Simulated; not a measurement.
# F6K3Au, PBE: a self-consistent calculation at fixed positions

Program: an electronic-structure code (development build), plane waves with its own PAW datasets. The cell is a known structure type with other elements put in, then strained and with its atoms displaced. It was generated, and needn't be a real material.

## Input

Lengths are in Å, energies in eV and positions fractional. Keys for the starting density, mixing and convergence are left out.

```yaml
crystal:
  lattice:
    - [0.012823, 4.315396, 4.288146]
    - [4.327305, 0.018135, 4.282834]
    - [4.34544, 4.328218, 0.0]
  atoms:
    - { symbol: F, position: [0.767122, 0.254051, 0.214962] }
    - { symbol: F, position: [0.223749, 0.77115, 0.232242] }
    - { symbol: F, position: [0.239991, 0.811097, 0.742624] }
    - { symbol: F, position: [0.757647, 0.232374, 0.769772] }
    - { symbol: F, position: [0.262314, 0.202934, 0.766483] }
    - { symbol: F, position: [0.745795, 0.784223, 0.230504] }
    - { symbol: K, position: [0.511579, 0.496185, 0.478551] }
    - { symbol: Au, position: [0.999898, 0.978913, 0.017304] }
    - { symbol: K, position: [0.227299, 0.232103, 0.260655] }
    - { symbol: K, position: [0.742321, 0.745828, 0.761018] }
kpoints:
  mp_grid: { grid: [4, 4, 4], shift: [0.0, 0.5, 0.5] }
magnetization:
  spin_polarized: false
scf:
  occupations: { method: fermi_dirac }
  lower_state_search: "off"
hamiltonian:
  pseudopotentials: { kind: paw }
  xc: pbe
basis:
  ecutwfc: 420
```

## Result

- Free energy: -22614.3272 eV per cell, -2261.4327 eV per atom (its zero depends on the PAW datasets)
- Energy extrapolated to zero smearing: -22614.2045 eV per cell
- Valence electrons: 88
- k-points at the start of the run: 32
- Spin: not polarised

Electrons near each atom are the smooth valence density's integral over a sphere (radii in Å: F 0.96, K 1.40, Au 1.40). The spheres may overlap, only waves up to 11 Å⁻¹ are summed, and the values aren't ionic charges.

| Atom | Electrons |
|---|---|
| F 1 | 6.73 |
| F 2 | 6.77 |
| F 3 | 6.74 |
| F 4 | 6.69 |
| F 5 | 6.70 |
| F 6 | 6.76 |
| K 7 | 8.16 |
| Au 8 | 18.44 |
| K 9 | 7.80 |
| K 10 | 7.80 |

Long-wave Fourier components of the smooth valence density, as its integral over the cell times exp(-iG·r), in electrons:

| h k l | d, Å | Re | Im |
|---|---|---|---|
| 1 1 1 | 4.988 | 12.0 | -0.48 |
| 0 0 1 | 4.988 | 12.5 | -2.39 |
| 1 0 0 | 4.968 | 10.8 | 0.67 |
| 0 1 0 | 4.960 | 16.0 | 1.45 |
| 0 1 1 | 4.330 | 21.1 | 2.63 |
| 1 0 1 | 4.313 | 20.9 | -0.95 |
| 1 1 0 | 4.285 | 20.7 | -2.95 |
| 1 1 2 | 3.067 | 16.6 | 0.00 |
| 1 0 -1 | 3.048 | 16.0 | 4.73 |
| 1 -1 0 | 3.045 | 16.2 | -5.15 |
| 1 2 1 | 3.044 | 17.4 | 6.79 |
| 2 1 1 | 3.042 | 15.9 | -0.04 |
| 0 1 -1 | 3.038 | 15.9 | -0.33 |
| 0 1 2 | 2.613 | 2.86 | -2.38 |

This state isn't known to be the ground state.
